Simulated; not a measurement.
# Sc2Os4, a composed functional: a self-consistent calculation at fixed positions

Program: an electronic-structure code (development build), plane waves with its own PAW datasets. The cell is a known structure type with other elements put in, at an estimated volume. It was generated, and needn't be a real material.

## Input

Lengths are in Å, energies in eV and positions fractional. Keys for the starting density, mixing and convergence are left out.

```yaml
crystal:
  lattice:
    - [0.0, 3.625914, 3.625914]
    - [3.625914, 0.0, 3.625914]
    - [3.625914, 3.625914, 0.0]
  atoms:
    - { symbol: Sc, position: [0.0, 0.0, 0.0] }
    - { symbol: Sc, position: [0.25, 0.25, 0.25] }
    - { symbol: Os, position: [0.625, 0.625, 0.625] }
    - { symbol: Os, position: [0.125, 0.625, 0.625] }
    - { symbol: Os, position: [0.625, 0.625, 0.125] }
    - { symbol: Os, position: [0.625, 0.125, 0.625] }
kpoints:
  mp_grid: { grid: [4, 4, 4], shift: [0.0, 0.0, 0.0] }
magnetization:
  spin_polarized: false
scf:
  occupations: { method: gaussian, width: 0.0119 }
  lower_state_search: "off"
hamiltonian:
  pseudopotentials: { kind: paw }
  xc: { exchange: { rpw86: 0.14, rpbe: 0.86 }, correlation: lyp }
basis:
  ecutwfc: 420
```

## Result

- Free energy: -49858.4654 eV per cell, -8309.7442 eV per atom (its zero depends on the PAW datasets)
- Energy extrapolated to zero smearing: -49858.4639 eV per cell
- Valence electrons: 86
- k-points at the start of the run: 8
- Spin: not polarised

Electrons near each atom are the smooth valence density's integral over a sphere (radii in Å: Sc 1.40, Os 1.40). The spheres may overlap, only waves up to 11 Å⁻¹ are summed, and the values aren't ionic charges.

| Atom | Electrons |
|---|---|
| Sc 1 | 9.72 |
| Sc 2 | 9.72 |
| Os 3 | 15.29 |
| Os 4 | 15.29 |
| Os 5 | 15.29 |
| Os 6 | 15.29 |

Long-wave Fourier components of the smooth valence density, as the integral over the cell of the density times exp(-iG·r), in electrons:

| h k l | d, Å | Re | Im |
|---|---|---|---|
| 0 0 1 | 4.187 | -8.66 | 8.66 |
| 0 1 0 | 4.187 | -8.66 | 8.66 |
| 1 0 0 | 4.187 | -8.66 | 8.66 |
| 1 1 1 | 4.187 | -8.66 | -8.66 |
| 0 1 -1 | 2.564 | 10.8 | 0.00 |
| 1 0 -1 | 2.564 | 10.8 | 0.00 |
| 1 1 2 | 2.564 | 10.8 | 0.00 |
| 1 2 1 | 2.564 | 10.8 | 0.00 |
| 1 -1 0 | 2.564 | 10.8 | 0.00 |
| 2 1 1 | 2.564 | 10.8 | 0.00 |
| 0 1 2 | 2.187 | 13.0 | 13.0 |
| 0 2 1 | 2.187 | 13.0 | 13.0 |
| 1 0 2 | 2.187 | 13.0 | 13.0 |
| 1 1 -1 | 2.187 | 13.0 | -13.0 |

This state isn't known to be the ground state.
